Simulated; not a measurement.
# BaF6, PBE: a self-consistent calculation at fixed positions

Program: an electronic-structure code (development build), plane waves with its own PAW datasets. The cell is a crystal's, with a point defect. It was generated, and needn't be a real material.

## Input

Lengths are in Å, energies in eV and positions fractional. Keys for the starting density, mixing and convergence are left out.

```yaml
crystal:
  lattice:
    - [3.735016, 2.149433, 2.451972]
    - [-3.647975, 2.076647, 2.382638]
    - [-0.019514, -4.223034, 2.414596]
  atoms:
    - { symbol: Ba, position: [0.497854, 0.505151, 0.467966] }
    - { symbol: F, position: [0.218744, 0.888581, 0.25724] }
    - { symbol: F, position: [0.266202, 0.293829, 0.9099] }
    - { symbol: F, position: [0.923669, 0.212021, 0.194628] }
    - { symbol: F, position: [0.730194, 0.065507, 0.719172] }
    - { symbol: F, position: [0.103621, 0.719886, 0.72243] }
    - { symbol: F, position: [0.715965, 0.695664, 0.08526] }
kpoints:
  mp_grid: { grid: [4, 4, 4], shift: [0.0, 0.0, 0.5] }
magnetization:
  spin_polarized: false
scf:
  occupations: { method: fermi_dirac }
  lower_state_search: "off"
hamiltonian:
  pseudopotentials: { kind: paw }
  xc: pbe
basis:
  ecutwfc: 420
```

## Result

- Free energy: -10791.1037 eV per cell, -1541.5862 eV per atom (its zero depends on the PAW datasets)
- Energy extrapolated to zero smearing: -10790.7977 eV per cell
- Valence electrons: 52
- k-points at the start of the run: 32
- Spin: not polarised

Electrons near each atom are the smooth valence density's integral over a sphere (radii in Å: Ba 1.40, F 0.96). The spheres may overlap, only waves up to 11 Å⁻¹ are summed, and the values aren't ionic charges.

| Atom | Electrons |
|---|---|
| Ba 1 | 7.31 |
| F 2 | 6.41 |
| F 3 | 6.41 |
| F 4 | 6.36 |
| F 5 | 6.42 |
| F 6 | 6.41 |
| F 7 | 6.45 |

Long-wave Fourier components of the smooth valence density, as its integral over the cell times exp(-iG·r), in electrons:

| h k l | d, Å | Re | Im |
|---|---|---|---|
| 1 0 0 | 4.852 | 2.93 | -1.04 |
| 0 0 1 | 4.769 | 4.40 | -0.82 |
| 0 1 0 | 4.728 | 1.04 | 1.75 |
| 1 0 -1 | 3.697 | 3.43 | 1.62 |
| 1 -1 0 | 3.691 | 4.71 | 2.15 |
| 0 1 -1 | 3.635 | -0.08 | -2.29 |
| 1 0 1 | 3.166 | 3.78 | -0.23 |
| 1 1 0 | 3.147 | 5.83 | 1.69 |
| 0 1 1 | 3.135 | 1.16 | -3.13 |
| 1 -1 -1 | 2.922 | 8.20 | 5.07 |
| 1 -1 1 | 2.915 | 4.98 | -1.64 |
| 1 1 -1 | 2.903 | 8.17 | 0.86 |
| 2 0 0 | 2.426 | -11.7 | -4.54 |
| 1 1 1 | 2.416 | -25.7 | -7.12 |

This state isn't known to be the ground state.
